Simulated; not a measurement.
# Ba3In2O6, PBE: a self-consistent calculation at fixed positions

Program: an electronic-structure code (development build), plane waves with its own PAW datasets. The cell is strained, with displaced atoms. It was generated, and needn't be a real material.

## Input

Lengths are in Å, energies in eV and positions fractional. Keys for the starting density, mixing and convergence are left out.

```yaml
crystal:
  lattice:
    - [0.070836, 4.228091, 0.169233]
    - [4.207584, 0.070836, -0.026216]
    - [2.20702, 1.711719, -10.605982]
  atoms:
    - { symbol: Ba, position: [0.495353, 0.482651, 0.024609] }
    - { symbol: In, position: [0.121873, 0.149154, 0.803175] }
    - { symbol: In, position: [0.873159, 0.879068, 0.204005] }
    - { symbol: O, position: [0.175505, 0.237587, 0.601137] }
    - { symbol: O, position: [0.825925, 0.783689, 0.410294] }
    - { symbol: Ba, position: [0.704435, 0.617076, 0.642722] }
    - { symbol: Ba, position: [0.290986, 0.346725, 0.325826] }
    - { symbol: O, position: [0.11893, 0.540128, 0.823566] }
    - { symbol: O, position: [0.611084, 0.090022, 0.827974] }
    - { symbol: O, position: [0.97843, 0.372356, 0.143063] }
    - { symbol: O, position: [0.372941, 0.926602, 0.174881] }
kpoints:
  mp_grid: { grid: [4, 5, 2], shift: [0.5, 0.5, 0.5] }
magnetization:
  spin_polarized: false
scf:
  occupations: { method: fermi_dirac }
  lower_state_search: "off"
hamiltonian:
  pseudopotentials: { kind: paw }
  xc: pbe
basis:
  ecutwfc: 420
```

## Result

- Free energy: -32452.4468 eV per cell, -2950.2224 eV per atom (its zero depends on the PAW datasets)
- Energy extrapolated to zero smearing: -32452.4132 eV per cell
- Valence electrons: 92
- k-points at the start of the run: 20
- Spin: not polarised

Electrons near each atom are the smooth valence density's integral over a sphere (radii in Å: Ba 1.40, In 1.40, O 0.95). The spheres may overlap, only waves up to 11 Å⁻¹ are summed, and the values aren't ionic charges.

| Atom | Electrons |
|---|---|
| Ba 1 | 7.51 |
| In 2 | 12.38 |
| In 3 | 11.73 |
| O 4 | 5.56 |
| O 5 | 5.53 |
| Ba 6 | 7.44 |
| Ba 7 | 7.46 |
| O 8 | 5.83 |
| O 9 | 5.64 |
| O 10 | 5.71 |
| O 11 | 5.71 |

Long-wave Fourier components of the smooth valence density, as its integral over the cell times exp(-iG·r), in electrons:

| h k l | d, Å | Re | Im |
|---|---|---|---|
| 0 0 1 | 10.651 | 8.59 | -1.40 |
| 0 0 2 | 5.325 | -23.0 | -3.52 |
| 1 0 0 | 4.201 | 11.0 | -3.31 |
| 0 1 1 | 4.137 | 13.4 | -6.79 |
| 0 1 0 | 4.114 | 1.55 | -5.52 |
| 1 0 1 | 4.073 | 4.11 | -2.43 |
| 1 0 -1 | 3.761 | -8.75 | -2.61 |
| 0 1 2 | 3.642 | -8.38 | 4.72 |
| 0 1 -1 | 3.595 | -11.8 | -0.34 |
| 0 0 3 | 3.550 | -18.2 | -1.41 |
| 1 0 2 | 3.502 | -6.50 | 3.64 |
| 1 0 -2 | 3.126 | -12.3 | 3.59 |
| 1 1 1 | 3.030 | 15.3 | -1.36 |
| 0 1 3 | 3.015 | -16.2 | 4.55 |

This state isn't known to be the ground state.
